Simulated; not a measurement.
# Pt2O5Cl2Sr3, r2SCAN: a self-consistent calculation at fixed positions

Program: an electronic-structure code (development build), plane waves with its own PAW datasets. The cell is a known structure type with other elements put in, then strained and with its atoms displaced. It was generated, and needn't be a real material.

## Input

Lengths are in Å, energies in eV and positions fractional. Keys for the starting density, mixing and convergence are left out.

```yaml
crystal:
  lattice:
    - [0.031897, 3.61929, 0.061974]
    - [3.951064, 0.031897, 0.045831]
    - [1.846502, 1.629551, -11.976162]
  atoms:
    - { symbol: Pt, position: [0.923744, 0.950063, 0.147285] }
    - { symbol: Pt, position: [0.067773, 0.07815, 0.861301] }
    - { symbol: O, position: [0.967065, 0.005877, 0.009019] }
    - { symbol: O, position: [0.345635, 0.859538, 0.169847] }
    - { symbol: O, position: [0.890368, 0.45421, 0.175186] }
    - { symbol: O, position: [0.559005, 0.071854, 0.83213] }
    - { symbol: O, position: [0.081238, 0.593422, 0.839466] }
    - { symbol: Cl, position: [0.769657, 0.854467, 0.401352] }
    - { symbol: Cl, position: [0.18096, 0.204913, 0.603277] }
    - { symbol: Sr, position: [0.529896, 0.484352, 0.006657] }
    - { symbol: Sr, position: [0.34868, 0.384848, 0.32322] }
    - { symbol: Sr, position: [0.583885, 0.601228, 0.698554] }
kpoints:
  mp_grid: { grid: [5, 5, 2], shift: [0.0, 0.0, 0.0] }
magnetization:
  spin_polarized: false
scf:
  occupations: { method: fermi_dirac }
  lower_state_search: "off"
hamiltonian:
  pseudopotentials: { kind: paw }
  xc: r2scan
basis:
  ecutwfc: 500
```

## Result

- Free energy: -40749.0139 eV per cell, -3395.7512 eV per atom (its zero depends on the PAW datasets)
- Energy extrapolated to zero smearing: -40748.9760 eV per cell
- Valence electrons: 110
- k-points at the start of the run: 26
- Spin: not polarised

Electrons near each atom are the smooth valence density's integral over a sphere (radii in Å: Pt 1.40, O 0.95, Cl 1.28, Sr 1.40). The spheres may overlap, only waves up to 11 Å⁻¹ are summed, and the values aren't ionic charges.

| Atom | Electrons |
|---|---|
| Pt 1 | 19.21 |
| Pt 2 | 18.51 |
| O 3 | 6.28 |
| O 4 | 6.18 |
| O 5 | 5.81 |
| O 6 | 6.01 |
| O 7 | 5.83 |
| Cl 8 | 6.35 |
| Cl 9 | 6.34 |
| Sr 10 | 8.17 |
| Sr 11 | 8.15 |
| Sr 12 | 8.20 |

Long-wave Fourier components of the smooth valence density, as its integral over the cell times exp(-iG·r), in electrons:

| h k l | d, Å | Re | Im |
|---|---|---|---|
| 0 0 1 | 12.023 | 30.5 | -0.93 |
| 0 0 2 | 6.011 | -12.9 | 1.13 |
| 0 0 3 | 4.008 | -19.0 | -0.51 |
| 0 1 0 | 3.912 | 16.4 | -1.10 |
| 0 1 1 | 3.883 | 20.9 | -0.09 |
| 1 0 0 | 3.595 | 16.5 | -0.21 |
| 0 1 -1 | 3.576 | 5.67 | 1.06 |
| 1 0 1 | 3.560 | 21.1 | -0.27 |
| 0 1 2 | 3.511 | 10.5 | -1.07 |
| 1 0 -1 | 3.339 | 7.93 | 4.15 |
| 1 0 2 | 3.257 | 8.15 | 1.30 |
| 0 1 -2 | 3.088 | -5.59 | -3.46 |
| 0 1 3 | 3.018 | -11.0 | -3.08 |
| 0 0 4 | 3.006 | -24.2 | 1.51 |

This state isn't known to be the ground state.
